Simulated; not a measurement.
# W2Cu2O6, r2SCAN: a self-consistent calculation at fixed positions

Program: an electronic-structure code (development build), plane waves with its own PAW datasets. The cell is a known structure type with other elements put in, at an estimated volume. It was generated, and needn't be a real material.

## Input

Lengths are in Å, energies in eV and positions fractional. Keys for the starting density, mixing and convergence are left out.

```yaml
crystal:
  lattice:
    - [3.44832171, 3.44832171, 0.0]
    - [3.44832171, -3.44832171, 0.0]
    - [0.0, 0.0, 4.25531317]
  atoms:
    - { symbol: W, position: [0.0, 0.0, 0.0] }
    - { symbol: W, position: [0.5, 0.5, 0.0] }
    - { symbol: Cu, position: [0.0, 0.5, 0.5674] }
    - { symbol: Cu, position: [0.5, 0.0, 0.5674] }
    - { symbol: O, position: [0.0, 0.5, 0.2102] }
    - { symbol: O, position: [0.5, 0.0, 0.2102] }
    - { symbol: O, position: [0.25, 0.25, 0.6915] }
    - { symbol: O, position: [0.75, 0.75, 0.6915] }
    - { symbol: O, position: [0.25, 0.75, 0.6915] }
    - { symbol: O, position: [0.75, 0.25, 0.6915] }
kpoints:
  mp_grid: { grid: [4, 4, 4], shift: [0.0, 0.0, 0.5] }
magnetization:
  spin_polarized: true
scf:
  occupations: { method: fermi_dirac }
hamiltonian:
  pseudopotentials: { kind: paw }
  xc: r2scan
basis:
  ecutwfc: 500
```

## Result

- Free energy: -37452.0050 eV per cell, -3745.2005 eV per atom (its zero depends on the PAW datasets)
- Energy extrapolated to zero smearing: -37451.9111 eV per cell
- Valence electrons: 102
- k-points at the start of the run: 12
- Spin: collinear
- Total spin moment of the cell: about -2.2 μB

Electrons near each atom are the smooth valence density's integral over a sphere (radii in Å: W 1.40, Cu 1.40, O 0.95). The spheres may overlap, only waves up to 11 Å⁻¹ are summed, and the values aren't ionic charges. The spin moments are the program's own, from other spheres that don't overlap.

| Atom | Electrons | Spin moment, μB |
|---|---|---|
| W 1 | 12.10 | -1.07 |
| W 2 | 12.10 | -1.07 |
| Cu 3 | 21.93 | 0.46 |
| Cu 4 | 21.93 | 0.46 |
| O 5 | 5.92 | 0.11 |
| O 6 | 5.92 | 0.11 |
| O 7 | 5.84 | 0.09 |
| O 8 | 5.84 | 0.09 |
| O 9 | 5.84 | 0.09 |
| O 10 | 5.84 | 0.09 |

Long-wave Fourier components of the smooth valence density, as its integral over the cell times exp(-iG·r), in electrons:

| h k l | d, Å | Re | Im |
|---|---|---|---|
| 0 0 1 | 4.255 | -15.2 | 22.9 |
| 1 -1 0 | 3.448 | -23.7 | 0.00 |
| 1 1 0 | 3.448 | -23.7 | 0.00 |
| 1 -1 1 | 2.679 | 35.6 | -3.14 |
| 1 -1 -1 | 2.679 | 35.6 | 3.14 |
| 1 1 1 | 2.679 | 35.6 | -3.14 |
| 1 1 -1 | 2.679 | 35.6 | 3.14 |
| 0 2 0 | 2.438 | 29.6 | 0.00 |
| 2 0 0 | 2.438 | 29.6 | 0.00 |
| 0 0 2 | 2.128 | 9.35 | -29.6 |
| 0 2 1 | 2.116 | -6.39 | -8.80 |
| 0 2 -1 | 2.116 | -6.39 | 8.80 |
| 2 0 1 | 2.116 | -6.39 | -8.80 |
| 2 0 -1 | 2.116 | -6.39 | 8.80 |

This state isn't known to be the ground state.
